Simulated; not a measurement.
# Nb2Se2B, a composed functional: a self-consistent calculation at fixed positions

Program: an electronic-structure code (development build), plane waves with its own PAW datasets. The cell is a known structure type with other elements put in, at an estimated volume. It was generated, and needn't be a real material.

## Input

Lengths are in Å, energies in eV and positions fractional. Keys for the starting density, mixing and convergence are left out.

```yaml
crystal:
  lattice:
    - [1.70932535, 2.96063071, 0.0]
    - [-1.70932535, 2.96063071, 0.0]
    - [0.0, -1.97375414, 8.86335754]
  atoms:
    - { symbol: Nb, position: [0.374, 0.374, 0.122] }
    - { symbol: Nb, position: [0.626, 0.626, 0.878] }
    - { symbol: Se, position: [0.23, 0.23, 0.69] }
    - { symbol: Se, position: [0.77, 0.77, 0.31] }
    - { symbol: B, position: [0.0, 0.0, 0.0] }
kpoints:
  mp_grid: { grid: [6, 6, 2], shift: [0.0, 0.0, 0.0] }
magnetization:
  spin_polarized: false
scf:
  occupations: { method: fermi_dirac }
  lower_state_search: "off"
hamiltonian:
  pseudopotentials: { kind: paw }
  xc: { exchange: { rpbe: 0.81, slater: 0.19 }, correlation: lda }
basis:
  ecutwfc: 420
```

## Result

- Free energy: -20286.7009 eV per cell, -4057.3402 eV per atom (its zero depends on the PAW datasets)
- Energy extrapolated to zero smearing: -20286.6710 eV per cell
- Valence electrons: 61
- k-points at the start of the run: 26
- Spin: not polarised

Electrons near each atom are the smooth valence density's integral over a sphere (radii in Å: Nb 1.40, Se 1.40, B 1.15). The spheres may overlap, only waves up to 11 Å⁻¹ are summed, and the values aren't ionic charges.

| Atom | Electrons |
|---|---|
| Nb 1 | 11.69 |
| Nb 2 | 11.69 |
| Se 3 | 15.13 |
| Se 4 | 15.13 |
| B 5 | 3.34 |

Long-wave Fourier components of the smooth valence density, as its integral over the cell times exp(-iG·r), in electrons:

| h k l | d, Å | Re | Im |
|---|---|---|---|
| 0 0 1 | 8.863 | 8.73 | 0.00 |
| 0 0 2 | 4.432 | -16.3 | 0.00 |
| 0 0 3 | 2.954 | 12.1 | 0.00 |
| 0 1 0 | 2.942 | -5.20 | 0.00 |
| 1 1 -1 | 2.942 | -5.20 | 0.00 |
| 1 0 0 | 2.942 | -5.20 | 0.00 |
| 0 1 -1 | 2.890 | -19.4 | 0.00 |
| 1 0 -1 | 2.890 | -19.4 | 0.00 |
| 1 1 0 | 2.890 | -19.4 | 0.00 |
| 0 1 1 | 2.704 | 7.10 | 0.00 |
| 1 0 1 | 2.704 | 7.10 | 0.00 |
| 1 1 -2 | 2.704 | 7.11 | 0.00 |
| 0 1 -2 | 2.587 | 20.4 | 0.00 |
| 1 0 -2 | 2.587 | 20.4 | 0.00 |

This state isn't known to be the ground state.
